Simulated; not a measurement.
# C2OH4, r2SCAN: a self-consistent calculation at fixed positions

Program: an electronic-structure code (development build), plane waves with its own PAW datasets. The system is an isolated atom, molecule or cluster in a periodic box.

## Input

Lengths are in Å, energies in eV and positions fractional. Keys for the starting density, mixing and convergence are left out.

```yaml
crystal:
  lattice:
    - [11.908316, 0.0, 0.0]
    - [0.0, 10.574487, 0.0]
    - [0.0, 0.0, 11.794305]
  atoms:
    - { symbol: C, position: [0.435665929, 0.512617791, 0.455772937] }
    - { symbol: C, position: [0.539624187, 0.494375693, 0.537157016] }
    - { symbol: O, position: [0.622608263, 0.434260234, 0.497520361] }
    - { symbol: H, position: [0.404939093, 0.424994605, 0.43260939] }
    - { symbol: H, position: [0.377391737, 0.567912419, 0.494991226] }
    - { symbol: H, position: [0.468663627, 0.575005395, 0.381039843] }
    - { symbol: H, position: [0.544326202, 0.532393333, 0.618960157] }
kpoints:
  mp_grid: { grid: [1, 1, 1], shift: [0.0, 0.0, 0.0] }
magnetization:
  spin_polarized: false
scf:
  occupations: { method: fixed }
  lower_state_search: "off"
hamiltonian:
  pseudopotentials: { kind: paw }
  xc: r2scan
basis:
  ecutwfc: 500
```

## Result

- Free energy: -1134.5402 eV per cell, -162.0772 eV per atom (its zero depends on the PAW datasets)
- Valence electrons: 18
- k-points at the start of the run: 1
- Spin: not polarised

Electrons near each atom are the smooth valence density's integral over a sphere (radii in Å: C 1.06, O 0.95, H 0.66). The spheres may overlap, only waves up to 11 Å⁻¹ are summed, and the values aren't ionic charges.

| Atom | Electrons |
|---|---|
| C 1 | 4.64 |
| C 2 | 4.83 |
| O 3 | 5.85 |
| H 4 | 0.94 |
| H 5 | 0.98 |
| H 6 | 0.78 |
| H 7 | 0.94 |

Long-wave Fourier components of the smooth valence density, as its integral over the cell times exp(-iG·r), in electrons:

| h k l | d, Å | Re | Im |
|---|---|---|---|
| 1 0 0 | 11.908 | -14.8 | 2.58 |
| 0 0 1 | 11.794 | -16.6 | -0.76 |
| 0 1 0 | 10.575 | -16.5 | -1.74 |
| 1 0 1 | 8.380 | 12.5 | -1.99 |
| 1 0 -1 | 8.380 | 14.7 | -3.18 |
| 1 1 0 | 7.907 | 15.6 | -1.20 |
| 1 -1 0 | 7.907 | 11.7 | -3.35 |
| 0 1 1 | 7.873 | 15.3 | 2.44 |
| 0 1 -1 | 7.873 | 15.2 | 1.19 |
| 1 1 1 | 6.568 | -13.5 | 0.56 |
| 1 1 -1 | 6.568 | -15.3 | 1.65 |
| 1 -1 1 | 6.568 | -9.58 | 3.02 |
| 1 -1 -1 | 6.568 | -11.7 | 3.87 |
| 2 0 0 | 5.954 | 7.29 | -3.20 |

This state isn't known to be the ground state.
